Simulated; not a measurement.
# Cu2Sn2, RPBE: a self-consistent calculation at fixed positions

Program: an electronic-structure code (development build), plane waves with its own PAW datasets. The cell matches entry 9008892 of the Crystallography Open Database, at 1.015 times its volume per atom.

## Input

Lengths are in Å, energies in eV and positions fractional. Keys for the starting density, mixing and convergence are left out.

```yaml
crystal:
  lattice:
    - [4.21105885, 0.0, 0.0]
    - [-2.10552942, 3.64688751, 0.0]
    - [0.0, 0.0, 5.11156212]
  atoms:
    - { symbol: Cu, position: [0.0, 0.0, 0.0] }
    - { symbol: Cu, position: [0.0, 0.0, 0.5] }
    - { symbol: Sn, position: [0.33333, 0.66667, 0.25] }
    - { symbol: Sn, position: [0.66666, 0.33333, 0.75] }
kpoints:
  mp_grid: { grid: [5, 5, 4], shift: [0.0, 0.0, 0.0] }
magnetization:
  spin_polarized: true
scf:
  occupations: { method: fermi_dirac, width: 0.0452 }
hamiltonian:
  pseudopotentials: { kind: paw }
  xc: rpbe
basis:
  ecutwfc: 420
```

## Result

- Free energy: -25326.2565 eV per cell, -6331.5641 eV per atom (its zero depends on the PAW datasets)
- Energy extrapolated to zero smearing: -25326.2521 eV per cell
- Valence electrons: 66
- k-points at the start of the run: 15
- Spin: collinear, with every site's spin moment under 0.01 μB

Electrons near each atom are the smooth valence density's integral over a sphere (radii in Å: Cu 1.40, Sn 1.40). The spheres may overlap, only waves up to 11 Å⁻¹ are summed, and the values aren't ionic charges.

| Atom | Electrons |
|---|---|
| Cu 1 | 18.67 |
| Cu 2 | 18.67 |
| Sn 3 | 12.20 |
| Sn 4 | 12.20 |

Long-wave Fourier components of the smooth valence density, as its integral over the cell times exp(-iG·r), in electrons:

| h k l | d, Å | Re | Im |
|---|---|---|---|
| 0 1 0 | 3.647 | 22.0 | 0.00 |
| 1 0 0 | 3.647 | 22.0 | 0.00 |
| 1 -1 0 | 3.647 | 22.0 | 0.00 |
| 0 1 1 | 2.969 | 13.9 | 0.00 |
| 0 1 -1 | 2.969 | -13.9 | 0.00 |
| 1 0 1 | 2.969 | -13.9 | 0.00 |
| 1 0 -1 | 2.969 | 13.9 | 0.00 |
| 1 -1 1 | 2.969 | 13.9 | 0.00 |
| 1 -1 -1 | 2.969 | -13.9 | 0.00 |
| 0 0 2 | 2.556 | 12.8 | 0.00 |
| 1 1 0 | 2.106 | 34.7 | 0.00 |
| 1 -2 0 | 2.106 | 34.7 | 0.00 |
| 2 -1 0 | 2.106 | 34.7 | 0.00 |
| 0 1 2 | 2.093 | 29.0 | 0.00 |

This state isn't known to be the ground state.
